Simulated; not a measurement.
# Co2CrGa, a composed functional: a self-consistent calculation at fixed positions

Program: an electronic-structure code (development build), plane waves with its own PAW datasets. The cell is strained, with displaced atoms. It was generated, and needn't be a real material.

## Input

Lengths are in Å, energies in eV and positions fractional. Keys for the starting density, mixing and convergence are left out.

```yaml
crystal:
  lattice:
    - [0.050117, 2.883305, 2.951075]
    - [2.948311, 0.051022, 2.950169]
    - [2.963613, 2.897702, 0.035719]
  atoms:
    - { symbol: Co, position: [0.149074, 0.32903, 0.259941] }
    - { symbol: Co, position: [0.793743, 0.787043, 0.70275] }
    - { symbol: Cr, position: [0.009695, 0.093871, 0.925821] }
    - { symbol: Ga, position: [0.591386, 0.532825, 0.52168] }
kpoints:
  mp_grid: { grid: [5, 5, 5], shift: [0.0, 0.0, 0.5] }
magnetization:
  spin_polarized: false
scf:
  occupations: { method: gaussian, width: 0.0219 }
  lower_state_search: "off"
hamiltonian:
  pseudopotentials: { kind: paw }
  xc: { exchange: r2scan, correlation: pbe }
basis:
  ecutwfc: 500
```

## Result

- Free energy: -17430.1856 eV per cell, -4357.5464 eV per atom (its zero depends on the PAW datasets)
- Energy extrapolated to zero smearing: -17430.1849 eV per cell
- Valence electrons: 61
- k-points at the start of the run: 63
- Spin: not polarised

Electrons near each atom are the smooth valence density's integral over a sphere (radii in Å: Co 1.39, Cr 1.40, Ga 1.40). The spheres may overlap, only waves up to 11 Å⁻¹ are summed, and the values aren't ionic charges.

| Atom | Electrons |
|---|---|
| Co 1 | 17.45 |
| Co 2 | 17.06 |
| Cr 3 | 13.70 |
| Ga 4 | 13.23 |

Long-wave Fourier components of the smooth valence density, as the integral over the cell of the density times exp(-iG·r), in electrons:

| h k l | d, Å | Re | Im |
|---|---|---|---|
| 1 1 1 | 3.412 | 0.23 | 6.14 |
| 0 0 1 | 3.357 | -5.37 | 5.27 |
| 1 0 0 | 3.334 | 13.5 | 6.75 |
| 0 1 0 | 3.332 | -4.43 | -2.37 |
| 1 1 0 | 2.932 | -9.63 | -7.66 |
| 0 1 1 | 2.930 | -5.45 | 1.72 |
| 1 0 1 | 2.864 | -7.71 | -9.22 |
| 1 2 1 | 2.085 | 25.9 | -19.5 |
| 1 1 2 | 2.072 | 29.7 | -3.30 |
| 2 1 1 | 2.062 | 23.1 | -6.80 |
| 1 0 -1 | 2.061 | 28.0 | -5.39 |
| 0 1 -1 | 2.036 | 27.5 | -15.2 |
| 1 -1 0 | 2.026 | 25.9 | 9.16 |
| 1 2 2 | 1.782 | 0.67 | 5.18 |

This state isn't known to be the ground state. Spin polarisation was switched off, and a magnetic state may lie much lower.
